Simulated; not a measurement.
# Au6Ge2Sr2, a composed functional: a self-consistent calculation at fixed positions

Program: an electronic-structure code (development build), plane waves with its own PAW datasets. The cell is a slab in vacuum. It was generated, and needn't be a real material.

## Input

Lengths are in Å, energies in eV and positions fractional. Keys for the starting density, mixing and convergence are left out.

```yaml
crystal:
  lattice:
    - [6.357955, 0.0, 0.0]
    - [0.467367, 12.76897, 0.0]
    - [0.0, 0.0, 18.85707639]
  atoms:
    - { symbol: Au, position: [0.985732, 0.710984, 0.49248575] }
    - { symbol: Au, position: [0.970667, 0.191365, 0.49745547] }
    - { symbol: Au, position: [0.52559, 0.18458, 0.49779167] }
    - { symbol: Au, position: [0.505755, 0.684929, 0.48385291] }
    - { symbol: Au, position: [0.250683, 0.376834, 0.45343475] }
    - { symbol: Au, position: [0.714826, 0.005735, 0.52978398] }
    - { symbol: Ge, position: [0.212237, 0.513299, 0.54924084] }
    - { symbol: Ge, position: [0.739629, 0.84463, 0.45075917] }
    - { symbol: Sr, position: [0.222634, 0.940589, 0.47233075] }
    - { symbol: Sr, position: [0.780934, 0.421831, 0.49205984] }
kpoints:
  mp_grid: { grid: [3, 2, 1], shift: [0.5, 0.0, 0.0] }
magnetization:
  spin_polarized: false
scf:
  occupations: { method: fermi_dirac }
  lower_state_search: "off"
hamiltonian:
  pseudopotentials: { kind: paw }
  xc: { exchange: { slater: 0.13, rpw86: 0.87 }, correlation: vwn5 }
efield:
  axis: 3
  dipole_correction: true
basis:
  ecutwfc: 420
```

## Result

- Free energy: -95474.2934 eV per cell, -9547.4293 eV per atom (its zero depends on the PAW datasets)
- Energy extrapolated to zero smearing: -95474.2054 eV per cell
- Valence electrons: 162
- k-points at the start of the run: 4
- Spin: not polarised

Electrons near each atom are the smooth valence density's integral over a sphere (radii in Å: Au 1.40, Ge 1.40, Sr 1.40). The spheres may overlap, only waves up to 11 Å⁻¹ are summed, and the values aren't ionic charges.

| Atom | Electrons |
|---|---|
| Au 1 | 17.76 |
| Au 2 | 17.71 |
| Au 3 | 17.73 |
| Au 4 | 17.69 |
| Au 5 | 17.76 |
| Au 6 | 17.82 |
| Ge 7 | 12.62 |
| Ge 8 | 12.92 |
| Sr 9 | 7.89 |
| Sr 10 | 7.95 |

Long-wave Fourier components of the smooth valence density, as its integral over the cell times exp(-iG·r), in electrons:

| h k l | d, Å | Re | Im |
|---|---|---|---|
| 0 0 1 | 18.857 | -157 | -7.37 |
| 0 1 0 | 12.769 | 1.92 | -1.40 |
| 0 1 1 | 10.573 | -0.45 | 2.08 |
| 0 1 -1 | 10.573 | -4.22 | 1.02 |
| 0 0 2 | 9.428 | 142 | 13.7 |
| 0 1 2 | 7.585 | -0.14 | -3.12 |
| 0 1 -2 | 7.585 | 7.08 | -0.78 |
| 0 2 0 | 6.385 | -15.8 | -7.17 |
| 1 0 0 | 6.354 | 1.05 | 7.89 |
| 0 0 3 | 6.286 | -122 | -18.1 |
| 0 2 1 | 6.047 | 24.8 | 17.5 |
| 0 2 -1 | 6.047 | 7.89 | -0.98 |
| 1 0 1 | 6.021 | -2.10 | -7.23 |
| 1 0 -1 | 6.021 | 0.00 | -9.33 |

This state isn't known to be the ground state.
